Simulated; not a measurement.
# Rb3Cl6Sc, PBE: a self-consistent calculation at fixed positions

Program: an electronic-structure code (development build), plane waves with its own PAW datasets. The cell matches entry 7700433 of the Crystallography Open Database, at 1.016 times its volume per atom.

## Input

Lengths are in Å, energies in eV and positions fractional. Keys for the starting density, mixing and convergence are left out.

```yaml
crystal:
  lattice:
    - [0.0, 5.371968, 5.371968]
    - [5.371968, 0.0, 5.371968]
    - [5.371968, 5.371968, 0.0]
  atoms:
    - { symbol: Rb, position: [0.25, 0.25, 0.25], spin: 0.1 }
    - { symbol: Rb, position: [0.75, 0.75, 0.75], spin: 0.1 }
    - { symbol: Rb, position: [0.5, 0.5, 0.5], spin: 0.1 }
    - { symbol: Cl, position: [0.2299, 0.7701, 0.7701], spin: 0.1 }
    - { symbol: Cl, position: [0.7701, 0.2299, 0.7701], spin: 0.1 }
    - { symbol: Cl, position: [0.7701, 0.2299, 0.2299], spin: 0.1 }
    - { symbol: Cl, position: [0.2299, 0.7701, 0.2299], spin: 0.1 }
    - { symbol: Cl, position: [0.7701, 0.7701, 0.2299], spin: 0.1 }
    - { symbol: Cl, position: [0.2299, 0.2299, 0.7701], spin: 0.1 }
    - { symbol: Sc, position: [0.0, 0.0, 0.0], spin: 0.1 }
kpoints:
  mp_grid: { grid: [3, 3, 3], shift: [0.0, 0.0, 0.0] }
magnetization:
  spin_polarized: true
scf:
  occupations: { method: fermi_dirac, width: 0.0211 }
hamiltonian:
  pseudopotentials: { kind: paw }
  xc: pbe
basis:
  ecutwfc: 420
total_charge: -1.0
```

## Result

- Free energy: -18428.3978 eV per cell, -1842.8398 eV per atom (its zero depends on the PAW datasets)
- Energy extrapolated to zero smearing: -18428.3915 eV per cell
- Valence electrons: 81
- k-points at the start of the run: 4
- Spin: collinear
- Total spin moment of the cell: about 0.9 μB

Electrons near each atom are the smooth valence density's integral over a sphere (radii in Å: Rb 1.40, Cl 1.28, Sc 1.40). The spheres may overlap, only waves up to 11 Å⁻¹ are summed, and the values aren't ionic charges. The spin moments are the program's own, from other spheres that don't overlap.

| Atom | Electrons | Spin moment, μB |
|---|---|---|
| Rb 1 | 7.43 | 0.01 |
| Rb 2 | 7.43 | 0.01 |
| Rb 3 | 7.60 | 0.01 |
| Cl 4 | 6.29 | 0.00 |
| Cl 5 | 6.29 | 0.00 |
| Cl 6 | 6.29 | 0.00 |
| Cl 7 | 6.29 | 0.00 |
| Cl 8 | 6.29 | 0.00 |
| Cl 9 | 6.29 | 0.00 |
| Sc 10 | 9.87 | 0.49 |

Long-wave Fourier components of the smooth valence density, as its integral over the cell times exp(-iG·r), in electrons:

| h k l | d, Å | Re | Im |
|---|---|---|---|
| 0 0 1 | 6.203 | 6.68 | 0.00 |
| 0 1 0 | 6.203 | 6.68 | 0.00 |
| 1 0 0 | 6.203 | 6.68 | 0.00 |
| 1 1 1 | 6.203 | 6.68 | 0.00 |
| 0 1 1 | 5.372 | 14.3 | 0.00 |
| 1 0 1 | 5.372 | 14.3 | 0.00 |
| 1 1 0 | 5.372 | 14.3 | 0.00 |
| 0 1 -1 | 3.799 | 14.8 | 0.00 |
| 1 0 -1 | 3.799 | 14.8 | 0.00 |
| 1 1 2 | 3.799 | 14.8 | 0.00 |
| 1 -1 0 | 3.799 | 14.8 | 0.00 |
| 1 2 1 | 3.799 | 14.8 | 0.00 |
| 2 1 1 | 3.799 | 14.8 | 0.00 |
| 0 1 2 | 3.239 | 1.22 | 0.00 |

This state isn't known to be the ground state.
